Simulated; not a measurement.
# NPdCa3, ωPBEh: a self-consistent calculation at fixed positions

Program: an electronic-structure code (development build), plane waves with its own PAW datasets. The cell is a known structure type with other elements put in, then strained and with its atoms displaced. It was generated, and needn't be a real material.

## Input

Lengths are in Å, energies in eV and positions fractional. Keys for the starting density, mixing and convergence are left out.

```yaml
crystal:
  lattice:
    - [4.749631, -0.099606, -0.069862]
    - [-0.099606, 4.547761, -0.022043]
    - [-0.069862, -0.022043, 4.767322]
  atoms:
    - { symbol: "N", position: [0.501943, 0.500625, 0.484939] }
    - { symbol: Pd, position: [0.012131, 0.011328, 0.004383], spin: 1.0 }
    - { symbol: Ca, position: [0.007876, 0.483272, 0.510373] }
    - { symbol: Ca, position: [0.487057, 0.979835, 0.488001] }
    - { symbol: Ca, position: [0.479806, 0.502499, 0.000107] }
kpoints:
  mp_grid: { grid: [2, 2, 2], shift: [0, 0, 0] }
magnetization:
  spin_polarized: true
scf:
  occupations: { method: fermi_dirac }
hamiltonian:
  pseudopotentials: { kind: paw }
  xc: wpbeh
basis:
  ecutwfc: 420
```

## Result

The hybrid ran on the mesh above. Its free energy and density were then corrected to a 4×4×4 mesh, by adding the change that a PBE run showed between the two meshes.

- Free energy: -12815.4596 eV per cell, -2563.0919 eV per atom (its zero depends on the PAW datasets)
- Valence electrons: 53
- k-points at the start of the run: 8
- Spin: collinear
- Total spin moment of the cell: about -0.2 μB

Electrons near each atom are the smooth valence density's integral over a sphere (radii in Å: N 1.02, Pd 1.40, Ca 1.40). The spheres may overlap, only waves up to 11 Å⁻¹ are summed, and the values aren't ionic charges. The spin moments are the program's own, from other spheres that don't overlap.

| Atom | Electrons | Spin moment, μB |
|---|---|---|
| N 1 | 4.89 | -0.02 |
| Pd 2 | 17.26 | 0.00 |
| Ca 3 | 8.58 | -0.01 |
| Ca 4 | 8.69 | -0.01 |
| Ca 5 | 8.58 | -0.01 |

Long-wave Fourier components of the smooth valence density, as its integral over the cell times exp(-iG·r), in electrons:

| h k l | d, Å | Re | Im |
|---|---|---|---|
| 0 0 1 | 4.766 | 3.01 | -0.94 |
| 1 0 0 | 4.745 | 2.97 | -3.06 |
| 0 1 0 | 4.545 | 2.91 | -0.77 |
| 1 0 -1 | 3.413 | 10.7 | -1.93 |
| 1 -1 0 | 3.355 | 10.6 | 1.98 |
| 1 0 1 | 3.314 | 10.5 | -0.12 |
| 0 1 -1 | 3.306 | 10.4 | -0.15 |
| 0 1 1 | 3.272 | 10.5 | -1.75 |
| 1 1 0 | 3.214 | 10.2 | -2.80 |
| 1 -1 -1 | 2.761 | 23.2 | 0.22 |
| 1 -1 1 | 2.726 | 22.8 | -0.88 |
| 1 1 -1 | 2.699 | 22.6 | 0.93 |
| 1 1 1 | 2.631 | 21.9 | -0.16 |
| 0 0 2 | 2.383 | 25.5 | 0.12 |

This state isn't known to be the ground state.
